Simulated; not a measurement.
# Se4Cu2O10, a composed functional: a self-consistent calculation at fixed positions

Program: an electronic-structure code (development build), plane waves with its own PAW datasets. The cell matches entry 2211417 of the Crystallography Open Database, at 0.971 times its volume per atom.

## Input

Lengths are in Å, energies in eV and positions fractional. Keys for the starting density, mixing and convergence are left out.

```yaml
crystal:
  lattice:
    - [6.13365678, 2.41144234, 0.0]
    - [6.13365678, -2.41144234, 0.0]
    - [2.95881633, 0.0, -7.34067035]
  atoms:
    - { symbol: Se, position: [0.2044, 0.0754, 0.17017] }
    - { symbol: Se, position: [0.9246, 0.7956, 0.32983] }
    - { symbol: Se, position: [0.7956, 0.9246, 0.82983] }
    - { symbol: Se, position: [0.0754, 0.2044, 0.67017] }
    - { symbol: Cu, position: [0.5, 0.5, 0.5] }
    - { symbol: Cu, position: [0.5, 0.5, 0.0] }
    - { symbol: O, position: [0.882, 0.118, 0.25] }
    - { symbol: O, position: [0.118, 0.882, 0.75] }
    - { symbol: O, position: [0.4009, 0.8503, 0.3407] }
    - { symbol: O, position: [0.1497, 0.5991, 0.1593] }
    - { symbol: O, position: [0.5991, 0.1497, 0.6593] }
    - { symbol: O, position: [0.8503, 0.4009, 0.8407] }
    - { symbol: O, position: [0.3987, 0.8537, 0.0126] }
    - { symbol: O, position: [0.1463, 0.6013, 0.4874] }
    - { symbol: O, position: [0.6013, 0.1463, 0.9874] }
    - { symbol: O, position: [0.8537, 0.3987, 0.5126] }
kpoints:
  mp_grid: { grid: [4, 4, 3], shift: [0.5, 0.5, 0.0] }
magnetization:
  spin_polarized: false
scf:
  occupations: { method: fermi_dirac }
  lower_state_search: "off"
hamiltonian:
  pseudopotentials: { kind: paw }
  xc: { exchange: { rpbe: 0.8, rpw86: 0.2 }, correlation: pbe }
basis:
  ecutwfc: 420
```

## Result

- Free energy: -40877.7038 eV per cell, -2554.8565 eV per atom (its zero depends on the PAW datasets)
- Energy extrapolated to zero smearing: -40877.6349 eV per cell
- Valence electrons: 162
- k-points at the start of the run: 16
- Spin: not polarised

Electrons near each atom are the smooth valence density's integral over a sphere (radii in Å: Se 1.40, Cu 1.40, O 0.95). The spheres may overlap, only waves up to 11 Å⁻¹ are summed, and the values aren't ionic charges.

| Atom | Electrons |
|---|---|
| Se 1 | 16.78 |
| Se 2 | 16.78 |
| Se 3 | 16.78 |
| Se 4 | 16.78 |
| Cu 5 | 19.06 |
| Cu 6 | 19.06 |
| O 7 | 5.78 |
| O 8 | 5.78 |
| O 9 | 5.83 |
| O 10 | 5.83 |
| O 11 | 5.83 |
| O 12 | 5.83 |
| O 13 | 5.82 |
| O 14 | 5.82 |
| O 15 | 5.82 |
| O 16 | 5.82 |

Long-wave Fourier components of the smooth valence density, as its integral over the cell times exp(-iG·r), in electrons:

| h k l | d, Å | Re | Im |
|---|---|---|---|
| 1 1 0 | 5.689 | 34.7 | 0.00 |
| 0 1 0 | 4.440 | 0.39 | 0.00 |
| 1 0 0 | 4.440 | 0.39 | 0.00 |
| 1 0 1 | 4.072 | -31.0 | 0.00 |
| 0 1 1 | 4.072 | 31.0 | 0.00 |
| 1 1 2 | 3.798 | 1.58 | 0.00 |
| 0 0 2 | 3.670 | 7.35 | 0.00 |
| 0 1 -1 | 3.575 | -3.08 | 0.00 |
| 1 0 -1 | 3.575 | 3.08 | 0.00 |
| 2 1 1 | 3.098 | 21.4 | 0.00 |
| 1 2 1 | 3.098 | -21.4 | 0.00 |
| 1 0 2 | 3.057 | -77.3 | 0.00 |
| 0 1 2 | 3.057 | -77.3 | 0.00 |
| 2 1 0 | 2.981 | -52.7 | 0.00 |

This state isn't known to be the ground state.
